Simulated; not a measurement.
# Mn3Os3As3, a composed functional: a self-consistent calculation at fixed positions

Program: an electronic-structure code (development build), plane waves with its own PAW datasets. The cell is a known structure type with other elements put in, at an estimated volume. It was generated, and needn't be a real material.

## Input

Lengths are in Å, energies in eV and positions fractional. Keys for the starting density, mixing and convergence are left out.

```yaml
crystal:
  lattice:
    - [6.614493, 0.0, 0.0]
    - [-3.307247, 5.728321, 0.0]
    - [0.0, 0.0, 3.668909]
  atoms:
    - { symbol: Mn, position: [0.594, 0.0, 0.5] }
    - { symbol: Mn, position: [0.406, 0.406, 0.5] }
    - { symbol: Mn, position: [0.0, 0.594, 0.5] }
    - { symbol: Os, position: [0.257, 0.0, 0.0] }
    - { symbol: Os, position: [0.743, 0.743, 0.0] }
    - { symbol: Os, position: [0.0, 0.257, 0.0] }
    - { symbol: As, position: [0.0, 0.0, 0.5] }
    - { symbol: As, position: [0.3333, 0.6667, 0.0] }
    - { symbol: As, position: [0.6667, 0.3333, 0.0] }
kpoints:
  mp_grid: { grid: [3, 3, 5], shift: [0.0, 0.0, 0.0] }
magnetization:
  spin_polarized: false
scf:
  occupations: { method: fermi_dirac, width: 0.1032 }
  lower_state_search: "off"
hamiltonian:
  pseudopotentials: { kind: paw }
  xc: { exchange: { slater: 0.39, pbe: 0.61 }, correlation: pbe }
basis:
  ecutwfc: 420
```

## Result

- Free energy: -59761.5064 eV per cell, -6640.1674 eV per atom (its zero depends on the PAW datasets)
- Energy extrapolated to zero smearing: -59761.2073 eV per cell
- Valence electrons: 138
- k-points at the start of the run: 12
- Spin: not polarised

Electrons near each atom are the smooth valence density's integral over a sphere (radii in Å: Mn 1.40, Os 1.40, As 1.40). The spheres may overlap, only waves up to 11 Å⁻¹ are summed, and the values aren't ionic charges.

| Atom | Electrons |
|---|---|
| Mn 1 | 14.30 |
| Mn 2 | 14.30 |
| Mn 3 | 14.30 |
| Os 4 | 14.91 |
| Os 5 | 14.91 |
| Os 6 | 14.91 |
| As 7 | 14.78 |
| As 8 | 14.42 |
| As 9 | 14.42 |

Long-wave Fourier components of the smooth valence density, as its integral over the cell times exp(-iG·r), in electrons:

| h k l | d, Å | Re | Im |
|---|---|---|---|
| 0 1 0 | 5.728 | 3.48 | 0.00 |
| 1 0 0 | 5.728 | 3.48 | 0.00 |
| 1 -1 0 | 5.728 | 3.47 | 0.00 |
| 0 0 1 | 3.669 | 8.93 | 0.00 |
| 1 1 0 | 3.307 | 6.87 | 1.62 |
| 1 -2 0 | 3.307 | 6.87 | 1.62 |
| 2 -1 0 | 3.307 | 6.87 | -1.62 |
| 0 1 1 | 3.090 | -4.93 | 0.00 |
| 0 1 -1 | 3.090 | -4.93 | 0.00 |
| 1 0 1 | 3.090 | -4.93 | 0.00 |
| 1 0 -1 | 3.090 | -4.93 | 0.00 |
| 1 -1 1 | 3.090 | -4.94 | 0.00 |
| 1 -1 -1 | 3.090 | -4.94 | 0.00 |
| 0 2 0 | 2.864 | 9.11 | 0.00 |

This state isn't known to be the ground state.
